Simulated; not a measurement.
# O3Ba, PBEsol: a self-consistent calculation at fixed positions

Program: an electronic-structure code (development build), plane waves with its own PAW datasets. The cell is a crystal's, with a point defect. It was generated, and needn't be a real material.

## Input

Lengths are in Å, energies in eV and positions fractional. Keys for the starting density, mixing and convergence are left out.

```yaml
crystal:
  lattice:
    - [4.07811, -0.028054, 0.025013]
    - [-0.028054, 3.964526, 0.037326]
    - [0.025013, 0.037326, 4.177807]
  atoms:
    - { symbol: O, position: [0.538684, 0.48895, 0.042444] }
    - { symbol: O, position: [0.99759, 0.496297, 0.540588] }
    - { symbol: O, position: [0.459209, 0.98355, 0.524165] }
    - { symbol: Ba, position: [0.030655, 0.036177, 0.035238] }
kpoints:
  mp_grid: { grid: [5, 5, 4], shift: [0.0, 0.0, 0.5] }
magnetization:
  spin_polarized: false
scf:
  occupations: { method: gaussian, width: 0.2787 }
  lower_state_search: "off"
hamiltonian:
  pseudopotentials: { kind: paw }
  xc: pbesol
basis:
  ecutwfc: 420
```

## Result

- Free energy: -7537.9746 eV per cell, -1884.4936 eV per atom (its zero depends on the PAW datasets)
- Energy extrapolated to zero smearing: -7537.8352 eV per cell
- Valence electrons: 28
- k-points at the start of the run: 50
- Spin: not polarised

Electrons near each atom are the smooth valence density's integral over a sphere (radii in Å: O 0.95, Ba 1.40). The spheres may overlap, only waves up to 11 Å⁻¹ are summed, and the values aren't ionic charges.

| Atom | Electrons |
|---|---|
| O 1 | 5.24 |
| O 2 | 5.21 |
| O 3 | 5.20 |
| Ba 4 | 7.37 |

Long-wave Fourier components of the smooth valence density, as its integral over the cell times exp(-iG·r), in electrons:

| h k l | d, Å | Re | Im |
|---|---|---|---|
| 0 0 1 | 4.177 | 0.31 | -0.50 |
| 1 0 0 | 4.078 | 0.49 | -1.01 |
| 0 1 0 | 3.964 | 0.00 | -1.12 |
| 1 0 1 | 2.936 | -0.61 | 2.22 |
| 0 1 1 | 2.902 | -1.35 | -1.34 |
| 1 0 -1 | 2.900 | -1.22 | 0.55 |
| 1 -1 0 | 2.862 | -1.18 | -1.79 |
| 0 1 -1 | 2.849 | -0.87 | -1.31 |
| 1 1 0 | 2.822 | -1.15 | -3.59 |
| 1 -1 -1 | 2.366 | 12.2 | 2.24 |
| 1 1 1 | 2.362 | 11.6 | -2.68 |
| 1 -1 1 | 2.356 | 11.7 | -3.18 |
| 1 1 -1 | 2.315 | 11.5 | 2.65 |
| 0 0 2 | 2.088 | 9.21 | -4.45 |

This state isn't known to be the ground state.
